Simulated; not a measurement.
# ZrRu, PBE: a self-consistent calculation at fixed positions

Program: an electronic-structure code (development build), plane waves with its own PAW datasets. The cell is a known structure type with other elements put in, then strained and with its atoms displaced. It was generated, and needn't be a real material.

## Input

Lengths are in Å, energies in eV and positions fractional. Keys for the starting density, mixing and convergence are left out.

```yaml
crystal:
  lattice:
    - [3.163289, 0.027122, -0.011095]
    - [0.027122, 3.246453, -0.039415]
    - [-0.011095, -0.039415, 3.109616]
  atoms:
    - { symbol: Zr, position: [0.472228, 0.555545, 0.48948] }
    - { symbol: Ru, position: [0.984802, 0.998789, 0.012232] }
kpoints:
  mp_grid: { grid: [6, 6, 6], shift: [0.0, 0.5, 0.0] }
magnetization:
  spin_polarized: false
scf:
  occupations: { method: fermi_dirac }
  lower_state_search: "off"
hamiltonian:
  pseudopotentials: { kind: paw }
  xc: pbe
basis:
  ecutwfc: 420
```

## Result

- Free energy: -10063.4606 eV per cell, -5031.7303 eV per atom (its zero depends on the PAW datasets)
- Energy extrapolated to zero smearing: -10063.4457 eV per cell
- Valence electrons: 28
- k-points at the start of the run: 108
- Spin: not polarised

Electrons near each atom are the smooth valence density's integral over a sphere (radii in Å: Zr 1.40, Ru 1.40). The spheres may overlap, only waves up to 11 Å⁻¹ are summed, and the values aren't ionic charges.

| Atom | Electrons |
|---|---|
| Zr 1 | 10.44 |
| Ru 2 | 15.44 |

Long-wave Fourier components of the smooth valence density, as its integral over the cell times exp(-iG·r), in electrons:

| h k l | d, Å | Re | Im |
|---|---|---|---|
| 0 1 0 | 3.245 | 4.27 | 2.34 |
| 1 0 0 | 3.163 | 3.90 | -0.14 |
| 0 0 1 | 3.109 | 3.79 | -1.19 |
| 1 1 0 | 2.284 | 11.0 | 0.03 |
| 0 1 -1 | 2.273 | 10.6 | -1.01 |
| 1 -1 0 | 2.246 | 10.2 | 2.54 |
| 1 0 -1 | 2.225 | 10.5 | 1.58 |
| 0 1 1 | 2.218 | 10.4 | -1.53 |
| 1 0 1 | 2.210 | 10.4 | 1.02 |
| 1 1 -1 | 1.861 | 2.31 | 1.53 |
| 1 -1 1 | 1.831 | 2.69 | -1.38 |
| 1 1 1 | 1.822 | 2.25 | 0.40 |
| 1 -1 -1 | 1.810 | 2.41 | -0.33 |
| 0 2 0 | 1.623 | 5.15 | -1.13 |

This state isn't known to be the ground state.
